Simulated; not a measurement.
# S2, a composed functional: a self-consistent calculation at fixed positions

Program: an electronic-structure code (development build), plane waves with its own PAW datasets. The system is an isolated atom, molecule or cluster in a periodic box.

## Input

Lengths are in Å, energies in eV and positions fractional. Keys for the starting density, mixing and convergence are left out.

```yaml
crystal:
  lattice:
    - [9.978782, 0.0, 0.0]
    - [0.0, 10.855332, 0.0]
    - [0.0, 0.0, 12.091328]
  atoms:
    - { symbol: S, position: [0.161494, 0.52954, 0.594644] }
    - { symbol: S, position: [0.332592, 0.532625, 0.51205] }
kpoints:
  mp_grid: { grid: [1, 1, 1], shift: [0.0, 0.0, 0.0] }
magnetization:
  spin_polarized: false
scf:
  occupations: { method: fermi_dirac, width: 0.0666 }
  lower_state_search: "off"
hamiltonian:
  pseudopotentials: { kind: paw }
  xc: { exchange: r2scan, correlation: pbe }
basis:
  ecutwfc: 500
```

## Result

- Free energy: -1809.6249 eV per cell, -904.8125 eV per atom (its zero depends on the PAW datasets)
- Energy extrapolated to zero smearing: -1809.5326 eV per cell
- Valence electrons: 12
- k-points at the start of the run: 1
- Spin: not polarised

Electrons near each atom are the smooth valence density's integral over a sphere (radii in Å: S 1.32). The spheres may overlap, only waves up to 11 Å⁻¹ are summed, and the values aren't ionic charges.

| Atom | Electrons |
|---|---|
| S 1 | 5.23 |
| S 2 | 5.23 |

Long-wave Fourier components of the smooth valence density, as its integral over the cell times exp(-iG·r), in electrons:

| h k l | d, Å | Re | Im |
|---|---|---|---|
| 0 0 1 | 12.091 | -10.4 | 3.61 |
| 0 1 0 | 10.855 | -11.0 | 2.17 |
| 1 0 0 | 9.979 | 0.18 | -9.55 |
| 0 1 1 | 8.078 | 8.86 | -5.20 |
| 0 1 -1 | 8.078 | 10.1 | 1.43 |
| 1 0 1 | 7.696 | 3.14 | 9.57 |
| 1 0 -1 | 7.696 | -2.56 | 6.94 |
| 1 1 0 | 7.346 | 1.56 | 8.73 |
| 1 -1 0 | 7.346 | -1.90 | 8.76 |
| 1 1 1 | 6.278 | -4.60 | -8.18 |
| 1 1 -1 | 6.278 | 1.08 | -6.76 |
| 1 -1 1 | 6.278 | -1.14 | -9.36 |
| 1 -1 -1 | 6.278 | 3.64 | -5.95 |
| 0 0 2 | 6.046 | 6.57 | -5.22 |

This state isn't known to be the ground state.
